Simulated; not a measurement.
# Sb2RhMn2, a composed functional: a self-consistent calculation at fixed positions

Program: an electronic-structure code (development build), plane waves with its own PAW datasets. The cell is a crystal's, with a point defect. It was generated, and needn't be a real material.

## Input

Lengths are in Å, energies in eV and positions fractional. Keys for the starting density, mixing and convergence are left out.

```yaml
crystal:
  lattice:
    - [-3.042555, 6.223304, 3.003881]
    - [3.078594, -0.012759, 3.065439]
    - [3.082766, 3.140223, -0.016931]
  atoms:
    - { symbol: Sb, position: [0.027874, 0.042831, 0.914299] }
    - { symbol: Sb, position: [0.473337, 0.523669, 0.993556] }
    - { symbol: Rh, position: [0.64384, 0.790653, 0.306742] }
    - { symbol: Mn, position: [0.288339, 0.750869, 0.495162] }
    - { symbol: Mn, position: [0.760394, 0.293084, 0.486942] }
kpoints:
  mp_grid: { grid: [3, 5, 5], shift: [0.0, 0.0, 0.5] }
magnetization:
  spin_polarized: false
scf:
  occupations: { method: gaussian, width: 0.2055 }
  lower_state_search: "off"
hamiltonian:
  pseudopotentials: { kind: paw }
  xc: { exchange: r2scan, correlation: pbe }
basis:
  ecutwfc: 500
```

## Result

- Free energy: -27213.2435 eV per cell, -5442.6487 eV per atom (its zero depends on the PAW datasets)
- Energy extrapolated to zero smearing: -27213.1566 eV per cell
- Valence electrons: 77
- k-points at the start of the run: 38
- Spin: not polarised

Electrons near each atom are the smooth valence density's integral over a sphere (radii in Å: Sb 1.40, Rh 1.40, Mn 1.40). The spheres may overlap, only waves up to 11 Å⁻¹ are summed, and the values aren't ionic charges.

| Atom | Electrons |
|---|---|
| Sb 1 | 12.96 |
| Sb 2 | 13.13 |
| Rh 3 | 16.48 |
| Mn 4 | 14.11 |
| Mn 5 | 14.26 |

Long-wave Fourier components of the smooth valence density, as its integral over the cell times exp(-iG·r), in electrons:

| h k l | d, Å | Re | Im |
|---|---|---|---|
| 1 0 0 | 7.062 | -12.0 | 7.97 |
| 1 0 1 | 3.781 | 14.2 | 5.15 |
| 0 1 1 | 3.716 | 12.3 | -3.47 |
| 0 1 0 | 3.715 | -0.24 | 11.3 |
| 0 0 1 | 3.584 | -8.28 | -7.00 |
| 1 -1 0 | 3.579 | 4.79 | 14.1 |
| 1 1 1 | 3.559 | -2.70 | 19.0 |
| 2 0 0 | 3.531 | -5.22 | -5.10 |
| 2 0 1 | 3.129 | 28.4 | 6.07 |
| 1 -1 -1 | 3.072 | 26.8 | 0.31 |
| 1 1 0 | 3.058 | 27.0 | -14.1 |
| 2 -1 0 | 2.842 | -3.11 | -5.80 |
| 2 1 1 | 2.822 | -6.00 | -9.74 |
| 1 0 -1 | 2.819 | -5.90 | -15.5 |

This state isn't known to be the ground state.
